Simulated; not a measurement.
# Zn3CuAu4, PBE: a self-consistent calculation at fixed positions

Program: an electronic-structure code (development build), plane waves with its own PAW datasets. The cell is a crystal's, with a point defect. It was generated, and needn't be a real material.

## Input

Lengths are in Å, energies in eV and positions fractional. Keys for the starting density, mixing and convergence are left out.

```yaml
crystal:
  lattice:
    - [6.040929, 3.081408, -0.013084]
    - [0.047315, 6.068185, -0.018464]
    - [-0.001926, -0.009232, 3.027777]
  atoms:
    - { symbol: Zn, position: [0.262363, 0.103428, 0.468356] }
    - { symbol: Zn, position: [0.220683, 0.673497, 0.535119] }
    - { symbol: Zn, position: [0.759723, 0.359751, 0.513275] }
    - { symbol: Cu, position: [0.740574, 0.894751, 0.516636] }
    - { symbol: Au, position: [0.988678, 0.02186, 0.002879] }
    - { symbol: Au, position: [0.980357, 0.497729, 0.966394] }
    - { symbol: Au, position: [0.500995, 0.247375, 0.996111] }
    - { symbol: Au, position: [0.492673, 0.742487, 0.994175] }
kpoints:
  mp_grid: { grid: [3, 4, 6], shift: [0.5, 0.0, 0.0] }
magnetization:
  spin_polarized: false
scf:
  occupations: { method: methfessel_paxton, width: 0.0222 }
  lower_state_search: "off"
hamiltonian:
  pseudopotentials: { kind: paw }
  xc: pbe
basis:
  ecutwfc: 420
```

## Result

- Free energy: -69179.0713 eV per cell, -8647.3839 eV per atom (its zero depends on the PAW datasets)
- Energy extrapolated to zero smearing: -69179.0712 eV per cell
- Valence electrons: 131
- k-points at the start of the run: 38
- Spin: not polarised

Electrons near each atom are the smooth valence density's integral over a sphere (radii in Å: Zn 1.40, Cu 1.40, Au 1.40). The spheres may overlap, only waves up to 11 Å⁻¹ are summed, and the values aren't ionic charges.

| Atom | Electrons |
|---|---|
| Zn 1 | 11.68 |
| Zn 2 | 11.66 |
| Zn 3 | 11.89 |
| Cu 4 | 18.84 |
| Au 5 | 18.32 |
| Au 6 | 18.07 |
| Au 7 | 18.11 |
| Au 8 | 18.18 |

Long-wave Fourier components of the smooth valence density, as its integral over the cell times exp(-iG·r), in electrons:

| h k l | d, Å | Re | Im |
|---|---|---|---|
| 1 0 0 | 6.017 | 0.59 | 9.60 |
| 1 1 0 | 5.452 | -1.00 | 1.25 |
| 0 1 0 | 5.384 | 9.84 | 3.02 |
| 2 1 0 | 3.370 | -5.20 | -7.47 |
| 1 -1 0 | 3.322 | -2.77 | 3.69 |
| 1 2 0 | 3.034 | 7.94 | 4.92 |
| 0 0 1 | 3.028 | 7.36 | 5.43 |
| 2 0 0 | 3.008 | 7.34 | 3.06 |
| 2 2 0 | 2.726 | -0.58 | -6.83 |
| 1 0 -1 | 2.706 | 1.40 | -6.48 |
| 1 0 1 | 2.703 | -3.02 | -2.93 |
| 0 2 0 | 2.692 | -0.88 | 3.19 |
| 1 1 -1 | 2.654 | 5.99 | -5.54 |
| 0 1 -1 | 2.644 | -5.60 | -2.36 |

This state isn't known to be the ground state.
